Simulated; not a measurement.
# Ag3Te6Ta2, r2SCAN: a self-consistent calculation at fixed positions

Program: an electronic-structure code (development build), plane waves with its own PAW datasets. The cell is a crystal's, with a point defect. It was generated, and needn't be a real material.

## Input

Lengths are in Å, energies in eV and positions fractional. Keys for the starting density, mixing and convergence are left out.

```yaml
crystal:
  lattice:
    - [-0.004998, 4.280765, 0.070755]
    - [10.039683, -2.152827, -0.177166]
    - [0.994919, -0.126069, -7.452879]
  atoms:
    - { symbol: Ag, position: [0.932456, 0.915033, 0.142393] }
    - { symbol: Ag, position: [0.085516, 0.12038, 0.830394] }
    - { symbol: Te, position: [0.399336, 0.81312, 0.37634] }
    - { symbol: Te, position: [0.612383, 0.176996, 0.627756] }
    - { symbol: Te, position: [0.299853, 0.522061, 0.784893] }
    - { symbol: Te, position: [0.673124, 0.494116, 0.192236] }
    - { symbol: Ag, position: [0.737862, 0.402967, 0.583562] }
    - { symbol: Te, position: [0.883728, 0.81332, 0.808844] }
    - { symbol: Te, position: [0.058697, 0.162209, 0.233586] }
    - { symbol: Ta, position: [0.375806, 0.72198, 0.053107] }
    - { symbol: Ta, position: [0.640749, 0.2737, 0.94019] }
kpoints:
  mp_grid: { grid: [4, 2, 3], shift: [0.5, 0.5, 0.0] }
magnetization:
  spin_polarized: false
scf:
  occupations: { method: fermi_dirac }
  lower_state_search: "off"
hamiltonian:
  pseudopotentials: { kind: paw }
  xc: r2scan
basis:
  ecutwfc: 500
```

## Result

- Free energy: -84667.8646 eV per cell, -7697.0786 eV per atom (its zero depends on the PAW datasets)
- Energy extrapolated to zero smearing: -84667.7879 eV per cell
- Valence electrons: 179
- k-points at the start of the run: 12
- Spin: not polarised

Electrons near each atom are the smooth valence density's integral over a sphere (radii in Å: Ag 1.40, Te 1.40, Ta 1.40). The spheres may overlap, only waves up to 11 Å⁻¹ are summed, and the values aren't ionic charges.

| Atom | Electrons |
|---|---|
| Ag 1 | 18.16 |
| Ag 2 | 18.24 |
| Te 3 | 14.10 |
| Te 4 | 14.50 |
| Te 5 | 14.05 |
| Te 6 | 14.05 |
| Ag 7 | 18.34 |
| Te 8 | 14.12 |
| Te 9 | 14.05 |
| Ta 10 | 10.87 |
| Ta 11 | 10.85 |

Long-wave Fourier components of the smooth valence density, as its integral over the cell times exp(-iG·r), in electrons:

| h k l | d, Å | Re | Im |
|---|---|---|---|
| 0 1 0 | 9.930 | 6.30 | -10.7 |
| 0 0 1 | 7.435 | 20.2 | 10.8 |
| 0 1 1 | 6.419 | 32.2 | 1.86 |
| 0 1 -1 | 5.573 | -10.0 | 20.5 |
| 0 2 0 | 4.965 | -10.6 | 6.77 |
| 0 2 1 | 4.440 | 11.8 | -14.5 |
| 1 0 0 | 4.185 | 6.03 | 17.7 |
| 1 -1 0 | 4.181 | 17.6 | -6.11 |
| 0 2 -1 | 3.876 | -13.2 | -5.12 |
| 1 -1 -1 | 3.747 | 28.4 | 14.5 |
| 0 0 2 | 3.717 | -29.1 | -11.2 |
| 0 1 2 | 3.662 | -17.9 | 11.8 |
| 1 0 -1 | 3.650 | 20.0 | -7.75 |
| 1 0 1 | 3.644 | 17.2 | -9.41 |

This state isn't known to be the ground state.
